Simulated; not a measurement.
# Ge6TlCe2, a composed functional: a self-consistent calculation at fixed positions

Program: an electronic-structure code (development build), plane waves with its own PAW datasets. The cell is a known structure type with other elements put in, then strained and with its atoms displaced. It was generated, and needn't be a real material.

## Input

Lengths are in Å, energies in eV and positions fractional. Keys for the starting density, mixing and convergence are left out.

```yaml
crystal:
  lattice:
    - [-4.157141, 0.005762, -0.033346]
    - [0.00596, -4.390893, 0.115484]
    - [0.085143, 1.90037, 11.598633]
  atoms:
    - { symbol: Ge, position: [0.511084, 0.11534, 0.249727] }
    - { symbol: Ge, position: [0.495202, 0.558474, 0.1087] }
    - { symbol: Tl, position: [0.510071, 0.230093, 0.456654] }
    - { symbol: Ge, position: [0.980956, 0.254973, 0.554089] }
    - { symbol: Ge, position: [0.508425, 0.912082, 0.800181] }
    - { symbol: Ce, position: [0.992774, 0.001132, 0.003899] }
    - { symbol: Ge, position: [0.974384, 0.378208, 0.785181] }
    - { symbol: Ce, position: [0.985531, 0.646223, 0.331326] }
    - { symbol: Ge, position: [0.482772, 0.803151, 0.571178] }
kpoints:
  mp_grid: { grid: [4, 4, 2], shift: [0.0, 0.5, 0.0] }
magnetization:
  spin_polarized: false
scf:
  occupations: { method: cold, width: 0.0273 }
  lower_state_search: standard
hamiltonian:
  pseudopotentials: { kind: paw }
  xc: { exchange: r2scan, correlation: pbesol }
basis:
  ecutwfc: 500
```

## Result

- Free energy: -50520.3861 eV per cell, -5613.3762 eV per atom (its zero depends on the PAW datasets)
- Energy extrapolated to zero smearing: -50520.3860 eV per cell
- Valence electrons: 121
- k-points at the start of the run: 16
- Spin: not polarised

Electrons near each atom are the smooth valence density's integral over a sphere (radii in Å: Ge 1.40, Tl 1.40, Ce 1.40). The spheres may overlap, only waves up to 11 Å⁻¹ are summed, and the values aren't ionic charges.

| Atom | Electrons |
|---|---|
| Ge 1 | 13.12 |
| Ge 2 | 12.90 |
| Tl 3 | 12.00 |
| Ge 4 | 13.32 |
| Ge 5 | 12.74 |
| Ce 6 | 9.22 |
| Ge 7 | 12.64 |
| Ce 8 | 9.32 |
| Ge 9 | 12.99 |

Long-wave Fourier components of the smooth valence density, as its integral over the cell times exp(-iG·r), in electrons:

| h k l | d, Å | Re | Im |
|---|---|---|---|
| 0 0 1 | 11.643 | -13.5 | 1.10 |
| 0 0 2 | 5.822 | -0.42 | -4.32 |
| 0 1 0 | 4.352 | 6.72 | -9.58 |
| 0 1 -1 | 4.271 | -0.60 | 6.14 |
| 1 0 0 | 4.157 | -18.0 | 4.48 |
| 1 0 -1 | 3.934 | 2.53 | -14.0 |
| 0 1 1 | 3.906 | -3.97 | 13.9 |
| 1 0 1 | 3.896 | 0.58 | 13.2 |
| 0 0 3 | 3.881 | -22.1 | -0.28 |
| 0 1 -2 | 3.737 | -4.73 | -8.12 |
| 1 0 -2 | 3.408 | 6.89 | -12.3 |
| 1 0 2 | 3.358 | 2.67 | 8.08 |
| 0 1 2 | 3.279 | 4.34 | 5.52 |
| 0 1 -3 | 3.114 | 1.05 | -8.18 |

This state isn't known to be the ground state.
